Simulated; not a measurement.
# Ga8U8, PBE: a self-consistent calculation at fixed positions

Program: an electronic-structure code (development build), plane waves with its own PAW datasets. The cell matches entry 1522410 of the Crystallography Open Database, at 1.000 times its volume per atom.

## Input

Lengths are in Å, energies in eV and positions fractional. Keys for the starting density, mixing and convergence are left out.

```yaml
crystal:
  lattice:
    - [4.7, 3.8, 0.0]
    - [4.7, -3.8, 0.0]
    - [0.0, 0.0, -9.42]
  atoms:
    - { symbol: Ga, position: [0.614, 0.906, 0.75] }
    - { symbol: Ga, position: [0.386, 0.094, 0.25] }
    - { symbol: Ga, position: [0.906, 0.614, 0.25] }
    - { symbol: Ga, position: [0.094, 0.386, 0.75] }
    - { symbol: Ga, position: [0.689, 0.311, 0.882] }
    - { symbol: Ga, position: [0.311, 0.689, 0.382] }
    - { symbol: Ga, position: [0.311, 0.689, 0.118] }
    - { symbol: Ga, position: [0.689, 0.311, 0.618] }
    - { symbol: U, position: [0.3, 0.3, 0.0] }
    - { symbol: U, position: [0.7, 0.7, 0.5] }
    - { symbol: U, position: [0.7, 0.7, 0.0] }
    - { symbol: U, position: [0.3, 0.3, 0.5] }
    - { symbol: U, position: [0.0, 0.0, 0.0] }
    - { symbol: U, position: [0.0, 0.0, 0.5] }
    - { symbol: U, position: [0.212, 0.788, 0.75] }
    - { symbol: U, position: [0.788, 0.212, 0.25] }
kpoints:
  mp_grid: { grid: [3, 3, 2], shift: [0.5, 0.5, 0.0] }
magnetization:
  spin_polarized: false
scf:
  occupations: { method: gaussian, width: 0.085 }
  lower_state_search: "off"
hamiltonian:
  pseudopotentials: { kind: paw }
  xc: pbe
basis:
  ecutwfc: 420
```

## Result

- Free energy: -142975.7565 eV per cell, -8935.9848 eV per atom (its zero depends on the PAW datasets)
- Energy extrapolated to zero smearing: -142975.6652 eV per cell
- Valence electrons: 216
- k-points at the start of the run: 8
- Spin: not polarised

Electrons near each atom are the smooth valence density's integral over a sphere (radii in Å: Ga 1.40, U 1.40). The spheres may overlap, only waves up to 11 Å⁻¹ are summed, and the values aren't ionic charges.

| Atom | Electrons |
|---|---|
| Ga 1 | 12.38 |
| Ga 2 | 12.38 |
| Ga 3 | 12.38 |
| Ga 4 | 12.38 |
| Ga 5 | 12.53 |
| Ga 6 | 12.53 |
| Ga 7 | 12.53 |
| Ga 8 | 12.53 |
| U 9 | 11.19 |
| U 10 | 11.19 |
| U 11 | 11.19 |
| U 12 | 11.19 |
| U 13 | 11.50 |
| U 14 | 11.50 |
| U 15 | 11.15 |
| U 16 | 11.15 |

Long-wave Fourier components of the smooth valence density, as the integral over the cell of the density times exp(-iG·r), in electrons:

| h k l | d, Å | Re | Im |
|---|---|---|---|
| 0 1 0 | 5.910 | -2.11 | 0.00 |
| 1 0 0 | 5.910 | -2.11 | 0.00 |
| 0 1 1 | 5.006 | 11.2 | 0.00 |
| 0 1 -1 | 5.006 | -11.2 | 0.00 |
| 1 0 1 | 5.006 | -11.2 | 0.00 |
| 1 0 -1 | 5.006 | 11.2 | 0.00 |
| 0 0 2 | 4.710 | -2.55 | 0.00 |
| 1 1 0 | 4.700 | 7.56 | 0.00 |
| 1 -1 0 | 3.800 | -7.58 | 0.00 |
| 0 1 2 | 3.683 | -0.58 | 0.00 |
| 0 1 -2 | 3.683 | -0.58 | 0.00 |
| 1 0 2 | 3.683 | -0.58 | 0.00 |
| 1 0 -2 | 3.683 | -0.58 | 0.00 |
| 1 -1 1 | 3.524 | -13.2 | 0.00 |

This state isn't known to be the ground state.
